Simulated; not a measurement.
# PY, PBE: a self-consistent calculation at fixed positions

Program: an electronic-structure code (development build), plane waves with its own PAW datasets. The cell is a known structure type with other elements put in, then strained and with its atoms displaced. It was generated, and needn't be a real material.

## Input

Lengths are in Å, energies in eV and positions fractional. Keys for the starting density, mixing and convergence are left out.

```yaml
crystal:
  lattice:
    - [0.041111, 2.842376, 2.887787]
    - [2.769352, 0.074298, 2.8546]
    - [2.864408, 2.904246, -0.020759]
  atoms:
    - { symbol: P, position: [0.03351, 0.947621, 0.967867] }
    - { symbol: "Y", position: [0.522881, 0.462595, 0.511895] }
kpoints:
  mp_grid: { grid: [6, 6, 5], shift: [0.5, 0.5, 0.5] }
magnetization:
  spin_polarized: false
scf:
  occupations: { method: methfessel_paxton, width: 0.0149 }
  lower_state_search: "off"
hamiltonian:
  pseudopotentials: { kind: paw }
  xc: pbe
basis:
  ecutwfc: 420
```

## Result

- Free energy: -4607.5520 eV per cell, -2303.7760 eV per atom (its zero depends on the PAW datasets)
- Energy extrapolated to zero smearing: -4607.5520 eV per cell
- Valence electrons: 16
- k-points at the start of the run: 90
- Spin: not polarised

Electrons near each atom are the smooth valence density's integral over a sphere (radii in Å: P 1.39, Y 1.40). The spheres may overlap, only waves up to 11 Å⁻¹ are summed, and the values aren't ionic charges.

| Atom | Electrons |
|---|---|
| P 1 | 4.65 |
| Y 2 | 8.89 |

Long-wave Fourier components of the smooth valence density, as its integral over the cell times exp(-iG·r), in electrons:

| h k l | d, Å | Re | Im |
|---|---|---|---|
| 0 0 1 | 3.345 | -3.60 | 0.93 |
| 1 1 1 | 3.313 | -3.68 | 0.65 |
| 1 0 0 | 3.247 | -3.51 | 0.36 |
| 0 1 0 | 3.197 | -3.47 | -0.62 |
| 1 1 0 | 2.881 | 6.67 | 0.66 |
| 1 0 1 | 2.834 | 6.39 | -1.05 |
| 0 1 1 | 2.793 | 6.03 | 1.58 |
| 1 1 2 | 2.039 | 3.22 | 0.01 |
| 2 1 1 | 2.025 | 3.22 | -0.33 |
| 1 0 -1 | 2.025 | 3.19 | -0.34 |
| 0 1 -1 | 2.015 | 3.07 | 0.92 |
| 1 2 1 | 1.987 | 2.92 | 0.87 |
| 1 -1 0 | 1.943 | 2.64 | -1.09 |
| 1 1 -1 | 1.745 | -2.12 | -0.36 |

This state isn't known to be the ground state.
